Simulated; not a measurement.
# Ce2Cd2Cs2Se6, PBE: a self-consistent calculation at fixed positions

Program: an electronic-structure code (development build), plane waves with its own PAW datasets. The cell is a slab in vacuum. It was generated, and needn't be a real material.

## Input

Lengths are in Å, energies in eV and positions fractional. Keys for the starting density, mixing and convergence are left out.

```yaml
crystal:
  lattice:
    - [10.525978, 0.0, 0.0]
    - [-0.006611, 11.721243, 0.0]
    - [0.0, 0.0, 15.449894]
  atoms:
    - { symbol: Ce, position: [0.080117, 0.009853, 0.063454] }
    - { symbol: Ce, position: [0.085969, 0.511582, 0.073082] }
    - { symbol: Cd, position: [0.262367, 0.748439, 0.161772] }
    - { symbol: Cd, position: [0.169834, 0.253414, 0.20116] }
    - { symbol: Cs, position: [0.661915, 0.756425, 0.105086] }
    - { symbol: Cs, position: [0.512478, 0.241993, 0.011197] }
    - { symbol: Se, position: [0.005663, 0.756089, 0.103375] }
    - { symbol: Se, position: [0.15812, 0.252882, 0.025323] }
    - { symbol: Se, position: [0.357438, 0.955359, 0.097634] }
    - { symbol: Se, position: [0.789272, 0.446874, 0.036543] }
    - { symbol: Se, position: [0.803767, 0.051062, 0.037201] }
    - { symbol: Se, position: [0.371023, 0.548816, 0.088844] }
kpoints:
  mp_grid: { grid: [2, 2, 1], shift: [0.5, 0.5, 0.0] }
magnetization:
  spin_polarized: false
scf:
  occupations: { method: fermi_dirac }
  lower_state_search: "off"
hamiltonian:
  pseudopotentials: { kind: paw }
  xc: pbe
basis:
  ecutwfc: 420
```

## Result

- Free energy: -73823.0198 eV per cell, -6151.9183 eV per atom (its zero depends on the PAW datasets)
- Energy extrapolated to zero smearing: -73822.7171 eV per cell
- Valence electrons: 178
- k-points at the start of the run: 2
- Spin: not polarised

Electrons near each atom are the smooth valence density's integral over a sphere (radii in Å: Ce 1.40, Cd 1.40, Cs 1.40, Se 1.40). The spheres may overlap, only waves up to 11 Å⁻¹ are summed, and the values aren't ionic charges.

| Atom | Electrons |
|---|---|
| Ce 1 | 9.19 |
| Ce 2 | 9.16 |
| Cd 3 | 18.54 |
| Cd 4 | 18.61 |
| Cs 5 | 6.67 |
| Cs 6 | 6.67 |
| Se 7 | 14.93 |
| Se 8 | 14.94 |
| Se 9 | 14.86 |
| Se 10 | 14.73 |
| Se 11 | 14.81 |
| Se 12 | 14.83 |

Long-wave Fourier components of the smooth valence density, as its integral over the cell times exp(-iG·r), in electrons:

| h k l | d, Å | Re | Im |
|---|---|---|---|
| 0 0 1 | 15.450 | 138 | -87.5 |
| 0 1 0 | 11.721 | 0.64 | -1.10 |
| 1 0 0 | 10.526 | 26.8 | -46.2 |
| 0 1 1 | 9.338 | 12.3 | -2.70 |
| 0 1 -1 | 9.338 | -11.1 | -2.17 |
| 1 0 1 | 8.699 | -20.7 | -35.3 |
| 1 0 -1 | 8.699 | 60.1 | -8.74 |
| 1 -1 0 | 7.834 | 1.60 | 8.90 |
| 1 1 0 | 7.829 | 2.54 | -8.67 |
| 0 0 2 | 7.725 | 55.9 | -111 |
| 1 -1 1 | 6.987 | 6.52 | 3.78 |
| 1 -1 -1 | 6.987 | -8.10 | 2.44 |
| 1 1 1 | 6.984 | -1.72 | -3.69 |
| 1 1 -1 | 6.984 | 12.8 | -2.31 |

This state isn't known to be the ground state.
